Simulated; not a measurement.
# Li2N2O6, BLYP: a self-consistent calculation at fixed positions

Program: an electronic-structure code (development build), plane waves with its own PAW datasets. The cell is strained, with displaced atoms. It was generated, and needn't be a real material.

## Input

Lengths are in Å, energies in eV and positions fractional. Keys for the starting density, mixing and convergence are left out.

```yaml
crystal:
  lattice:
    - [1.904241, -4.314705, -0.008087]
    - [0.008763, 2.5825, -3.931351]
    - [5.760698, 0.007437, -0.007996]
  atoms:
    - { symbol: Li, position: [0.034736, 0.005578, 0.005468] }
    - { symbol: Li, position: [0.009538, 0.495489, 0.48391] }
    - { symbol: "N", position: [0.528287, 0.765309, 0.730441] }
    - { symbol: "N", position: [0.505377, 0.268071, 0.262804] }
    - { symbol: O, position: [0.98699, 0.768094, 0.758745] }
    - { symbol: O, position: [0.478336, 0.234262, 0.74156] }
    - { symbol: O, position: [0.022055, 0.23803, 0.758412] }
    - { symbol: O, position: [0.990405, 0.210558, 0.248084] }
    - { symbol: O, position: [0.519401, 0.761442, 0.243245] }
    - { symbol: O, position: [0.981791, 0.73184, 0.257075] }
kpoints:
  mp_grid: { grid: [5, 5, 4], shift: [0.5, 0.5, 0.5] }
magnetization:
  spin_polarized: false
scf:
  occupations: { method: fermi_dirac }
  lower_state_search: "off"
hamiltonian:
  pseudopotentials: { kind: paw }
  xc: blyp
basis:
  ecutwfc: 420
```

## Result

- Free energy: -4566.1734 eV per cell, -456.6173 eV per atom (its zero depends on the PAW datasets)
- Energy extrapolated to zero smearing: -4565.9935 eV per cell
- Valence electrons: 52
- k-points at the start of the run: 50
- Spin: not polarised

Electrons near each atom are the smooth valence density's integral over a sphere (radii in Å: Li 1.40, N 1.02, O 0.95). The spheres may overlap, only waves up to 11 Å⁻¹ are summed, and the values aren't ionic charges.

| Atom | Electrons |
|---|---|
| Li 1 | 6.24 |
| Li 2 | 4.50 |
| N 3 | 3.95 |
| N 4 | 3.95 |
| O 5 | 5.22 |
| O 6 | 5.25 |
| O 7 | 5.22 |
| O 8 | 5.26 |
| O 9 | 5.23 |
| O 10 | 5.27 |

Long-wave Fourier components of the smooth valence density, as its integral over the cell times exp(-iG·r), in electrons:

| h k l | d, Å | Re | Im |
|---|---|---|---|
| 0 0 1 | 5.094 | -0.45 | -0.39 |
| 1 -1 0 | 3.948 | 3.94 | -0.33 |
| 1 0 1 | 3.939 | 3.00 | -0.69 |
| 0 1 0 | 3.935 | 2.37 | -0.01 |
| 1 0 0 | 3.611 | 6.70 | 0.66 |
| 0 1 1 | 3.596 | 6.91 | 1.30 |
| 1 -1 1 | 3.587 | 6.70 | 1.12 |
| 1 -1 -1 | 2.799 | 1.38 | -0.97 |
| 0 1 -1 | 2.785 | 1.28 | -1.02 |
| 1 0 2 | 2.781 | 1.22 | 0.87 |
| 0 0 2 | 2.547 | -23.5 | 0.36 |
| 1 0 -1 | 2.454 | -0.56 | -0.04 |
| 0 1 2 | 2.446 | -1.13 | -0.78 |
| 1 -1 2 | 2.437 | -1.48 | -0.45 |

This state isn't known to be the ground state.
